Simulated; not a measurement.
# Au4Mo4, PBE: a self-consistent calculation at fixed positions

Program: an electronic-structure code (development build), plane waves with its own PAW datasets. The cell is a known structure type with other elements put in, at an estimated volume. It was generated, and needn't be a real material.

## Input

Lengths are in Å, energies in eV and positions fractional. Keys for the starting density, mixing and convergence are left out.

```yaml
crystal:
  lattice:
    - [5.023456, 0.0, 0.0]
    - [0.0, 5.023456, 0.0]
    - [0.0, 0.0, 5.023456]
  atoms:
    - { symbol: Au, position: [0.15, 0.15, 0.15] }
    - { symbol: Au, position: [0.35, 0.85, 0.65] }
    - { symbol: Au, position: [0.65, 0.35, 0.85] }
    - { symbol: Au, position: [0.85, 0.65, 0.35] }
    - { symbol: Mo, position: [0.844, 0.844, 0.844] }
    - { symbol: Mo, position: [0.656, 0.156, 0.344] }
    - { symbol: Mo, position: [0.344, 0.656, 0.156] }
    - { symbol: Mo, position: [0.156, 0.344, 0.656] }
kpoints:
  mp_grid: { grid: [4, 4, 4], shift: [0.5, 0.5, 0.5] }
magnetization:
  spin_polarized: false
scf:
  occupations: { method: fermi_dirac }
  lower_state_search: "off"
hamiltonian:
  pseudopotentials: { kind: paw }
  xc: pbe
basis:
  ecutwfc: 420
```

## Result

- Free energy: -72416.8187 eV per cell, -9052.1023 eV per atom (its zero depends on the PAW datasets)
- Energy extrapolated to zero smearing: -72416.7184 eV per cell
- Valence electrons: 132
- k-points at the start of the run: 4
- Spin: not polarised

Electrons near each atom are the smooth valence density's integral over a sphere (radii in Å: Au 1.40, Mo 1.40). The spheres may overlap, only waves up to 11 Å⁻¹ are summed, and the values aren't ionic charges.

| Atom | Electrons |
|---|---|
| Au 1 | 18.24 |
| Au 2 | 18.24 |
| Au 3 | 18.24 |
| Au 4 | 18.24 |
| Mo 5 | 12.72 |
| Mo 6 | 12.72 |
| Mo 7 | 12.72 |
| Mo 8 | 12.72 |

Long-wave Fourier components of the smooth valence density, as its integral over the cell times exp(-iG·r), in electrons:

| h k l | d, Å | Re | Im |
|---|---|---|---|
| 0 1 1 | 3.552 | 0.00 | -8.59 |
| 0 1 -1 | 3.552 | 0.00 | -8.59 |
| 1 0 1 | 3.552 | 0.00 | -8.59 |
| 1 0 -1 | 3.552 | 0.00 | 8.59 |
| 1 1 0 | 3.552 | 0.00 | -8.59 |
| 1 -1 0 | 3.552 | 0.00 | -8.59 |
| 1 1 1 | 2.900 | 14.3 | 7.01 |
| 1 1 -1 | 2.900 | 14.3 | -7.01 |
| 1 -1 1 | 2.900 | 14.3 | -7.01 |
| 1 -1 -1 | 2.900 | 14.3 | 7.01 |
| 0 0 2 | 2.512 | -21.4 | 0.00 |
| 0 2 0 | 2.512 | -21.4 | 0.00 |
| 2 0 0 | 2.512 | -21.4 | 0.00 |
| 0 1 2 | 2.247 | 0.00 | -7.97 |

This state isn't known to be the ground state.
